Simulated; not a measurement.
# Rh4Pr2, PBE: a self-consistent calculation at fixed positions

Program: an electronic-structure code (development build), plane waves with its own PAW datasets. The cell is strained, with displaced atoms. It was generated, and needn't be a real material.

## Input

Lengths are in Å, energies in eV and positions fractional. Keys for the starting density, mixing and convergence are left out.

```yaml
crystal:
  lattice:
    - [-0.053317, 3.671535, 3.720024]
    - [3.860457, -0.096455, 3.763161]
    - [3.868398, 3.722613, -0.104395]
  atoms:
    - { symbol: Rh, position: [0.651998, 0.626452, 0.612628] }
    - { symbol: Rh, position: [0.117241, 0.616659, 0.642357] }
    - { symbol: Rh, position: [0.638632, 0.617293, 0.116917] }
    - { symbol: Rh, position: [0.641505, 0.123113, 0.599507] }
    - { symbol: Pr, position: [0.987893, 0.99353, 0.006969] }
    - { symbol: Pr, position: [0.277383, 0.216172, 0.267884] }
kpoints:
  mp_grid: { grid: [4, 4, 4], shift: [0.5, 0.5, 0.5] }
magnetization:
  spin_polarized: false
scf:
  occupations: { method: fermi_dirac }
  lower_state_search: "off"
hamiltonian:
  pseudopotentials: { kind: paw }
  xc: pbe
basis:
  ecutwfc: 420
```

## Result

- Free energy: -39483.8601 eV per cell, -6580.6433 eV per atom (its zero depends on the PAW datasets)
- Energy extrapolated to zero smearing: -39483.4999 eV per cell
- Valence electrons: 94
- k-points at the start of the run: 32
- Spin: not polarised

Electrons near each atom are the smooth valence density's integral over a sphere (radii in Å: Rh 1.40, Pr 1.40). The spheres may overlap, only waves up to 11 Å⁻¹ are summed, and the values aren't ionic charges.

| Atom | Electrons |
|---|---|
| Rh 1 | 16.40 |
| Rh 2 | 16.36 |
| Rh 3 | 16.33 |
| Rh 4 | 16.35 |
| Pr 5 | 10.55 |
| Pr 6 | 10.55 |

Long-wave Fourier components of the smooth valence density, as its integral over the cell times exp(-iG·r), in electrons:

| h k l | d, Å | Re | Im |
|---|---|---|---|
| 0 0 1 | 4.461 | -12.3 | 9.46 |
| 0 1 0 | 4.450 | -9.68 | 10.5 |
| 1 0 0 | 4.378 | -8.10 | 15.2 |
| 1 1 1 | 4.299 | -8.48 | -11.8 |
| 0 1 1 | 3.890 | -3.28 | -1.00 |
| 1 1 0 | 3.791 | -2.88 | 0.67 |
| 1 0 1 | 3.743 | 1.06 | 2.36 |
| 1 0 -1 | 2.738 | 9.07 | -4.90 |
| 0 1 -1 | 2.717 | 9.13 | 4.14 |
| 1 -1 0 | 2.714 | 8.90 | -3.31 |
| 1 2 1 | 2.693 | 9.28 | 2.51 |
| 1 1 2 | 2.681 | 8.84 | -0.06 |
| 2 1 1 | 2.613 | 8.90 | 0.72 |
| 0 1 2 | 2.343 | 16.6 | 14.1 |

This state isn't known to be the ground state.
